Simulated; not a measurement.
# F24Pt2Mn2Sb2Na2, r2SCAN: a self-consistent calculation at fixed positions

Program: an electronic-structure code (development build), plane waves with its own PAW datasets. The cell is a stack of two films. It was generated, and needn't be a real material.

## Input

Lengths are in Å, energies in eV and positions fractional. Keys for the starting density, mixing and convergence are left out.

```yaml
crystal:
  lattice:
    - [5.514866, -0.024298, -0.029498]
    - [-2.509986, -4.635036, 0.071615]
    - [-0.096504, -0.22636, 18.013881]
  atoms:
    - { symbol: F, position: [0.092623, 0.502174, 0.012461] }
    - { symbol: F, position: [0.828645, 0.859152, 0.225099] }
    - { symbol: F, position: [0.91671, 0.318845, 0.144336] }
    - { symbol: F, position: [0.665511, 0.692657, 0.354863] }
    - { symbol: F, position: [0.979161, 0.874647, 0.097854] }
    - { symbol: F, position: [0.722698, 0.238505, 0.308911] }
    - { symbol: F, position: [0.433993, 0.401115, 0.122616] }
    - { symbol: F, position: [0.171268, 0.757173, 0.331381] }
    - { symbol: F, position: [0.340017, 0.933301, 0.200841] }
    - { symbol: F, position: [0.07803, 0.313738, 0.409554] }
    - { symbol: F, position: [0.545345, 0.027599, 0.03647] }
    - { symbol: F, position: [0.268141, 0.391909, 0.242825] }
    - { symbol: Pt, position: [0.123909, 0.140137, 0.172582] }
    - { symbol: Pt, position: [0.85825, 0.488282, 0.380384] }
    - { symbol: Mn, position: [0.757275, 0.449298, 0.067343] }
    - { symbol: Mn, position: [0.499355, 0.818229, 0.278017] }
    - { symbol: Sb, position: [0.052095, 0.180753, 0.626487] }
    - { symbol: Sb, position: [0.380502, 0.839288, 0.894012] }
    - { symbol: Na, position: [0.381593, 0.84167, 0.48806] }
    - { symbol: Na, position: [0.715564, 0.511203, 0.758303] }
    - { symbol: F, position: [0.900268, 0.318013, 0.683291] }
    - { symbol: F, position: [0.234697, 0.997409, 0.960787] }
    - { symbol: F, position: [0.197902, 0.484699, 0.559131] }
    - { symbol: F, position: [0.517484, 0.134949, 0.834627] }
    - { symbol: F, position: [0.203088, 0.035201, 0.561748] }
    - { symbol: F, position: [0.524073, 0.691382, 0.833988] }
    - { symbol: F, position: [0.888455, 0.870286, 0.685702] }
    - { symbol: F, position: [0.239241, 0.543521, 0.959271] }
    - { symbol: F, position: [0.352493, 0.34059, 0.687072] }
    - { symbol: F, position: [0.677286, 0.991467, 0.956966] }
    - { symbol: F, position: [0.754705, 0.024381, 0.562608] }
    - { symbol: F, position: [0.087242, 0.707444, 0.836153] }
kpoints:
  mp_grid: { grid: [4, 4, 1], shift: [0.5, 0.5, 0.0] }
magnetization:
  spin_polarized: false
scf:
  occupations: { method: gaussian, width: 0.0177 }
  lower_state_search: "off"
hamiltonian:
  pseudopotentials: { kind: paw }
  xc: r2scan
basis:
  ecutwfc: 500
```

## Result

- Free energy: -68266.6681 eV per cell, -2133.3334 eV per atom (its zero depends on the PAW datasets)
- Energy extrapolated to zero smearing: -68266.6655 eV per cell
- Valence electrons: 282
- k-points at the start of the run: 8
- Spin: not polarised

Electrons near each atom are the smooth valence density's integral over a sphere (radii in Å: F 0.96, Pt 1.40, Mn 1.40, Sb 1.40, Na 1.40). The spheres may overlap, only waves up to 11 Å⁻¹ are summed, and the values aren't ionic charges.

| Atom | Electrons |
|---|---|
| F 1 | 7.28 |
| F 2 | 6.83 |
| F 3 | 6.83 |
| F 4 | 6.82 |
| F 5 | 6.83 |
| F 6 | 6.88 |
| F 7 | 6.85 |
| F 8 | 6.84 |
| F 9 | 6.77 |
| F 10 | 6.75 |
| F 11 | 6.75 |
| F 12 | 6.91 |
| Pt 13 | 18.53 |
| Pt 14 | 17.98 |
| Mn 15 | 14.55 |
| Mn 16 | 14.95 |
| Sb 17 | 15.62 |
| Sb 18 | 15.94 |
| Na 19 | 8.34 |
| Na 20 | 8.53 |
| F 21 | 6.93 |
| F 22 | 6.80 |
| F 23 | 6.84 |
| F 24 | 6.93 |
| F 25 | 6.84 |
| F 26 | 6.90 |
| F 27 | 6.88 |
| F 28 | 7.44 |
| F 29 | 6.84 |
| F 30 | 6.87 |
| F 31 | 6.82 |
| F 32 | 6.88 |

Long-wave Fourier components of the smooth valence density, as its integral over the cell times exp(-iG·r), in electrons:

| h k l | d, Å | Re | Im |
|---|---|---|---|
| 0 0 1 | 18.009 | 18.4 | -29.2 |
| 0 0 2 | 9.004 | -13.3 | -9.54 |
| 0 0 3 | 6.003 | 14.2 | 14.8 |
| 1 0 0 | 4.861 | 12.0 | -10.1 |
| 1 0 1 | 4.696 | -15.2 | -10.1 |
| 1 0 -1 | 4.690 | -25.2 | 0.44 |
| 0 1 0 | 4.645 | 4.87 | -0.75 |
| 1 -1 0 | 4.621 | -20.9 | 15.7 |
| 0 1 1 | 4.525 | 5.87 | 11.5 |
| 0 0 4 | 4.502 | -23.8 | -7.11 |
| 1 -1 -1 | 4.500 | -13.1 | -18.5 |
| 0 1 -1 | 4.471 | 4.61 | 4.51 |
| 1 -1 1 | 4.451 | -11.8 | -14.6 |
| 1 0 2 | 4.282 | 0.03 | -47.9 |

This state isn't known to be the ground state.
